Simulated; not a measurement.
# ReF6Rb2, r2SCAN: a self-consistent calculation at fixed positions

Program: an electronic-structure code (development build), plane waves with its own PAW datasets. The cell is disordered. It was generated, and needn't be a real material.

## Input

Lengths are in Å, energies in eV and positions fractional. Keys for the starting density, mixing and convergence are left out.

```yaml
crystal:
  lattice:
    - [4.746038, 0.157219, -0.792983]
    - [-0.646832, 5.638413, -1.113783]
    - [0.033643, -0.372502, 5.884899]
  atoms:
    - { symbol: Re, position: [0.20043, 0.988331, 0.37524] }
    - { symbol: F, position: [0.526893, 0.305049, 0.410839] }
    - { symbol: F, position: [0.410006, 0.141952, 0.070845] }
    - { symbol: F, position: [0.759435, 0.514464, 0.290837] }
    - { symbol: F, position: [0.662587, 0.797092, 0.391457] }
    - { symbol: F, position: [0.733815, 0.073539, 0.349384] }
    - { symbol: F, position: [0.417527, 0.585584, 0.440748] }
    - { symbol: Rb, position: [0.393239, 0.611956, 0.910966] }
    - { symbol: Rb, position: [0.861097, 0.101669, 0.834945] }
kpoints:
  mp_grid: { grid: [4, 3, 3], shift: [0.0, 0.0, 0.0] }
magnetization:
  spin_polarized: false
scf:
  occupations: { method: tetrahedron }
  lower_state_search: "off"
hamiltonian:
  pseudopotentials: { kind: paw }
  xc: r2scan
basis:
  ecutwfc: 500
```

## Result

- Free energy: -22277.5363 eV per cell, -2475.2818 eV per atom (its zero depends on the PAW datasets)
- Valence electrons: 75
- k-points at the start of the run: 19
- Spin: not polarised

Electrons near each atom are the smooth valence density's integral over a sphere (radii in Å: Re 1.40, F 0.96, Rb 1.40). The spheres may overlap, only waves up to 11 Å⁻¹ are summed, and the values aren't ionic charges.

| Atom | Electrons |
|---|---|
| Re 1 | 12.96 |
| F 2 | 6.64 |
| F 3 | 6.68 |
| F 4 | 6.65 |
| F 5 | 6.67 |
| F 6 | 6.68 |
| F 7 | 6.65 |
| Rb 8 | 7.48 |
| Rb 9 | 7.49 |

Long-wave Fourier components of the smooth valence density, as the integral over the cell of the density times exp(-iG·r), in electrons:

| h k l | d, Å | Re | Im |
|---|---|---|---|
| 0 0 1 | 5.611 | -15.5 | -23.7 |
| 0 1 0 | 5.570 | 9.92 | -2.90 |
| 1 0 0 | 4.732 | -18.2 | 2.47 |
| 0 1 -1 | 4.613 | -1.51 | -0.52 |
| 1 0 -1 | 3.985 | 0.45 | -11.7 |
| 1 -1 0 | 3.781 | 7.87 | -2.24 |
| 0 1 1 | 3.514 | -1.26 | -7.83 |
| 1 1 0 | 3.453 | 11.8 | -2.80 |
| 1 1 -1 | 3.427 | 0.40 | -2.07 |
| 1 0 1 | 3.335 | 7.66 | 3.22 |
| 1 -1 1 | 3.192 | -20.3 | 0.25 |
| 1 -1 -1 | 3.083 | 8.69 | 3.89 |
| 0 1 -2 | 2.825 | 3.07 | -3.09 |
| 0 2 -1 | 2.809 | -5.49 | -1.16 |

This state isn't known to be the ground state.
